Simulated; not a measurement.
# Fe3O8ClIr4, r2SCAN: a self-consistent calculation at fixed positions

Program: an electronic-structure code (development build), plane waves with its own PAW datasets. The cell is a known structure type with other elements put in, then strained and with its atoms displaced. It was generated, and needn't be a real material.

## Input

Lengths are in Å, energies in eV and positions fractional. Keys for the starting density, mixing and convergence are left out.

```yaml
crystal:
  lattice:
    - [3.453735, 0.003688, -0.003174]
    - [0.003688, 3.448854, -0.002585]
    - [-0.012409, -0.010109, 13.483499]
  atoms:
    - { symbol: Fe, position: [0.99478, 0.988308, 0.50031] }
    - { symbol: O, position: [0.012576, 0.498767, 0.499765] }
    - { symbol: O, position: [0.500875, 0.004038, 0.499613] }
    - { symbol: Cl, position: [0.988851, 0.004183, 0.999244] }
    - { symbol: Ir, position: [0.498953, 0.499566, 0.119785] }
    - { symbol: Ir, position: [0.500181, 0.503351, 0.879497] }
    - { symbol: Ir, position: [0.50447, 0.507954, 0.381587] }
    - { symbol: Ir, position: [0.494616, 0.495412, 0.620244] }
    - { symbol: Fe, position: [0.002328, 0.99741, 0.247235] }
    - { symbol: Fe, position: [0.995957, 0.000635, 0.757886] }
    - { symbol: O, position: [0.990005, 0.998564, 0.367058] }
    - { symbol: O, position: [0.004667, 0.99492, 0.627693] }
    - { symbol: O, position: [0.003327, 0.495267, 0.209381] }
    - { symbol: O, position: [0.502924, 0.004301, 0.211541] }
    - { symbol: O, position: [0.999526, 0.499728, 0.790504] }
    - { symbol: O, position: [0.492443, 0.006789, 0.789249] }
kpoints:
  mp_grid: { grid: [5, 5, 2], shift: [0.5, 0.0, 0.5] }
magnetization:
  spin_polarized: false
scf:
  occupations: { method: gaussian, width: 0.0376 }
  lower_state_search: "off"
hamiltonian:
  pseudopotentials: { kind: paw }
  xc: r2scan
basis:
  ecutwfc: 500
```

## Result

- Free energy: -66854.8587 eV per cell, -4178.4287 eV per atom (its zero depends on the PAW datasets)
- Energy extrapolated to zero smearing: -66854.8519 eV per cell
- Valence electrons: 171
- k-points at the start of the run: 25
- Spin: not polarised

Electrons near each atom are the smooth valence density's integral over a sphere (radii in Å: Fe 1.40, O 0.95, Cl 1.28, Ir 1.40). The spheres may overlap, only waves up to 11 Å⁻¹ are summed, and the values aren't ionic charges.

| Atom | Electrons |
|---|---|
| Fe 1 | 19.68 |
| O 2 | 5.91 |
| O 3 | 5.90 |
| Cl 4 | 6.22 |
| Ir 5 | 15.90 |
| Ir 6 | 15.92 |
| Ir 7 | 15.71 |
| Ir 8 | 15.68 |
| Fe 9 | 18.60 |
| Fe 10 | 18.29 |
| O 11 | 5.90 |
| O 12 | 5.83 |
| O 13 | 5.85 |
| O 14 | 5.85 |
| O 15 | 5.87 |
| O 16 | 5.87 |

Long-wave Fourier components of the smooth valence density, as its integral over the cell times exp(-iG·r), in electrons:

| h k l | d, Å | Re | Im |
|---|---|---|---|
| 0 0 1 | 13.483 | -22.0 | 0.08 |
| 0 0 2 | 6.742 | -13.9 | 0.97 |
| 0 0 3 | 4.495 | -27.7 | 0.25 |
| 1 0 0 | 3.454 | 5.24 | 0.27 |
| 0 1 0 | 3.449 | 5.28 | 0.94 |
| 0 0 4 | 3.371 | 6.84 | -1.84 |
| 1 0 -1 | 3.347 | -13.8 | 0.24 |
| 1 0 1 | 3.344 | -13.0 | -0.08 |
| 0 1 -1 | 3.342 | -14.1 | -0.91 |
| 0 1 1 | 3.340 | -13.0 | -1.31 |
| 1 0 -2 | 3.076 | -10.0 | -0.30 |
| 0 1 -2 | 3.072 | -10.3 | 0.11 |
| 1 0 2 | 3.072 | -12.1 | 1.00 |
| 0 1 2 | 3.068 | -12.2 | 1.65 |

This state isn't known to be the ground state.
